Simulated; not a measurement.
# Si4N4O2, a composed functional: a self-consistent calculation at fixed positions

Program: an electronic-structure code (development build), plane waves with its own PAW datasets. The cell matches entry 9012532 of the Crystallography Open Database, at 1.026 times its volume per atom.

## Input

Lengths are in Å, energies in eV and positions fractional. Keys for the starting density, mixing and convergence are left out.

```yaml
crystal:
  lattice:
    - [4.4596726, 2.76012531, 0.0]
    - [4.4596726, -2.76012531, 0.0]
    - [0.0, 0.0, -4.87674251]
  atoms:
    - { symbol: Si, position: [0.3272, 0.0254, 0.7102] }
    - { symbol: Si, position: [0.6728, 0.9746, 0.2102] }
    - { symbol: Si, position: [0.9746, 0.6728, 0.7102] }
    - { symbol: Si, position: [0.0254, 0.3272, 0.2102] }
    - { symbol: "N", position: [0.339, 0.097, 0.358] }
    - { symbol: "N", position: [0.661, 0.903, 0.858] }
    - { symbol: "N", position: [0.903, 0.661, 0.358] }
    - { symbol: "N", position: [0.097, 0.339, 0.858] }
    - { symbol: O, position: [0.214, 0.786, 0.77] }
    - { symbol: O, position: [0.786, 0.214, 0.27] }
kpoints:
  mp_grid: { grid: [4, 4, 4], shift: [0.5, 0.5, 0.5] }
magnetization:
  spin_polarized: false
scf:
  occupations: { method: gaussian, width: 0.0303 }
  lower_state_search: "off"
hamiltonian:
  pseudopotentials: { kind: paw }
  xc: { exchange: r2scan, correlation: pbe }
basis:
  ecutwfc: 500
```

## Result

- Free energy: -5246.7894 eV per cell, -524.6789 eV per atom (its zero depends on the PAW datasets)
- Energy extrapolated to zero smearing: -5246.7894 eV per cell
- Valence electrons: 48
- k-points at the start of the run: 12
- Spin: not polarised

Electrons near each atom are the smooth valence density's integral over a sphere (radii in Å: Si 1.40, N 1.02, O 0.95). The spheres may overlap, only waves up to 11 Å⁻¹ are summed, and the values aren't ionic charges.

| Atom | Electrons |
|---|---|
| Si 1 | 5.99 |
| Si 2 | 5.99 |
| Si 3 | 5.99 |
| Si 4 | 5.99 |
| N 5 | 5.40 |
| N 6 | 5.40 |
| N 7 | 5.40 |
| N 8 | 5.40 |
| O 9 | 6.01 |
| O 10 | 6.01 |

Long-wave Fourier components of the smooth valence density, as its integral over the cell times exp(-iG·r), in electrons:

| h k l | d, Å | Re | Im |
|---|---|---|---|
| 0 1 0 | 4.694 | 7.14 | 0.00 |
| 1 0 0 | 4.694 | 7.14 | 0.00 |
| 1 1 0 | 4.460 | -10.0 | 0.00 |
| 0 1 1 | 3.382 | -9.36 | -0.61 |
| 0 1 -1 | 3.382 | 9.36 | -0.61 |
| 1 0 1 | 3.382 | 9.36 | 0.61 |
| 1 0 -1 | 3.382 | -9.36 | 0.61 |
| 1 -1 0 | 2.760 | -7.92 | 0.00 |
| 1 2 0 | 2.618 | -4.64 | 0.00 |
| 2 1 0 | 2.618 | -4.64 | 0.00 |
| 0 0 2 | 2.438 | -11.7 | 12.8 |
| 1 -1 1 | 2.402 | -4.23 | 7.39 |
| 1 -1 -1 | 2.402 | 4.23 | 7.39 |
| 0 2 0 | 2.347 | -7.09 | 0.00 |

This state isn't known to be the ground state.
